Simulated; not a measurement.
# Au2Ba, r2SCAN: a self-consistent calculation at fixed positions

Program: an electronic-structure code (development build), plane waves with its own PAW datasets. The cell is a crystal's, with a point defect. It was generated, and needn't be a real material.

## Input

Lengths are in Å, energies in eV and positions fractional. Keys for the starting density, mixing and convergence are left out.

```yaml
crystal:
  lattice:
    - [4.814137, -0.017687, -0.042318]
    - [-2.422386, 4.195661, 0.043312]
    - [-0.036283, 0.021932, 4.170296]
  atoms:
    - { symbol: Au, position: [0.023603, 0.012101, 0.007481] }
    - { symbol: Au, position: [0.327794, 0.659353, 0.490991] }
    - { symbol: Ba, position: [0.670526, 0.353743, 0.520122] }
kpoints:
  mp_grid: { grid: [4, 4, 4], shift: [0.5, 0.0, 0.5] }
magnetization:
  spin_polarized: false
scf:
  occupations: { method: fermi_dirac }
  lower_state_search: "off"
hamiltonian:
  pseudopotentials: { kind: paw }
  xc: r2scan
basis:
  ecutwfc: 500
```

## Result

- Free energy: -32291.9378 eV per cell, -10763.9793 eV per atom (its zero depends on the PAW datasets)
- Energy extrapolated to zero smearing: -32291.9358 eV per cell
- Valence electrons: 48
- k-points at the start of the run: 32
- Spin: not polarised

Electrons near each atom are the smooth valence density's integral over a sphere (radii in Å: Au 1.40, Ba 1.40). The spheres may overlap, only waves up to 11 Å⁻¹ are summed, and the values aren't ionic charges.

| Atom | Electrons |
|---|---|
| Au 1 | 17.80 |
| Au 2 | 17.99 |
| Ba 3 | 7.53 |

Long-wave Fourier components of the smooth valence density, as its integral over the cell times exp(-iG·r), in electrons:

| h k l | d, Å | Re | Im |
|---|---|---|---|
| 0 1 0 | 4.187 | 3.47 | 7.03 |
| 1 -1 0 | 4.186 | 5.27 | 6.87 |
| 0 0 1 | 4.170 | -5.42 | -0.82 |
| 1 0 0 | 4.160 | 5.06 | -10.5 |
| 1 -1 -1 | 2.985 | 17.9 | -7.54 |
| 0 1 1 | 2.970 | 20.8 | -8.45 |
| 1 0 -1 | 2.960 | 19.6 | 6.02 |
| 0 1 -1 | 2.939 | 18.9 | -7.50 |
| 1 0 1 | 2.931 | 17.4 | 5.13 |
| 1 -1 1 | 2.925 | 19.3 | -8.25 |
| 1 -2 0 | 2.422 | 20.7 | -0.05 |
| 1 1 0 | 2.407 | 20.3 | -1.61 |
| 2 -1 0 | 2.407 | 20.3 | -1.67 |
| 1 -2 -1 | 2.111 | -1.14 | 0.83 |

This state isn't known to be the ground state.
